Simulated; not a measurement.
# Ag4Ce2, r2SCAN: a self-consistent calculation at fixed positions

Program: an electronic-structure code (development build), plane waves with its own PAW datasets. The cell is a known structure type with other elements put in, at an estimated volume. It was generated, and needn't be a real material.

## Input

Lengths are in Å, energies in eV and positions fractional. Keys for the starting density, mixing and convergence are left out.

```yaml
crystal:
  lattice:
    - [0.0, 4.828077, 0.0]
    - [3.744855, -2.414039, 4.198777]
    - [3.744855, 2.414039, -4.198777]
  atoms:
    - { symbol: Ag, position: [0.33, 0.28, 0.12] }
    - { symbol: Ag, position: [0.33, 0.88, 0.72] }
    - { symbol: Ag, position: [0.67, 0.12, 0.28] }
    - { symbol: Ag, position: [0.67, 0.72, 0.88] }
    - { symbol: Ce, position: [0.895, 0.645, 0.355] }
    - { symbol: Ce, position: [0.105, 0.355, 0.645] }
kpoints:
  mp_grid: { grid: [4, 3, 3], shift: [0.5, 0.5, 0.5] }
magnetization:
  spin_polarized: false
scf:
  occupations: { method: fermi_dirac }
  lower_state_search: standard
hamiltonian:
  pseudopotentials: { kind: paw }
  xc: r2scan
basis:
  ecutwfc: 500
```

## Result

- Free energy: -43594.6808 eV per cell, -7265.7801 eV per atom (its zero depends on the PAW datasets)
- Energy extrapolated to zero smearing: -43594.4055 eV per cell
- Valence electrons: 100
- k-points at the start of the run: 12
- Spin: not polarised

Electrons near each atom are the smooth valence density's integral over a sphere (radii in Å: Ag 1.40, Ce 1.40). The spheres may overlap, only waves up to 11 Å⁻¹ are summed, and the values aren't ionic charges.

| Atom | Electrons |
|---|---|
| Ag 1 | 18.12 |
| Ag 2 | 18.12 |
| Ag 3 | 18.12 |
| Ag 4 | 18.12 |
| Ce 5 | 9.28 |
| Ce 6 | 9.28 |

Long-wave Fourier components of the smooth valence density, as its integral over the cell times exp(-iG·r), in electrons:

| h k l | d, Å | Re | Im |
|---|---|---|---|
| 0 0 1 | 5.590 | 7.35 | 0.00 |
| 0 1 0 | 5.590 | 7.35 | 0.00 |
| 0 1 -1 | 4.199 | 29.5 | 0.00 |
| 1 0 0 | 4.186 | -18.5 | 0.00 |
| 1 -1 1 | 4.186 | 18.5 | 0.00 |
| 0 1 1 | 3.745 | -34.7 | 0.00 |
| 1 0 -1 | 2.918 | -21.1 | 0.00 |
| 1 1 0 | 2.918 | -21.1 | 0.00 |
| 1 -2 1 | 2.918 | 21.1 | 0.00 |
| 1 -1 2 | 2.918 | 21.1 | 0.00 |
| 0 0 2 | 2.795 | -22.8 | 0.00 |
| 0 2 0 | 2.795 | -22.8 | 0.00 |
| 1 0 2 | 2.791 | -24.9 | 0.00 |
| 1 1 1 | 2.791 | 24.9 | 0.00 |

This state isn't known to be the ground state.
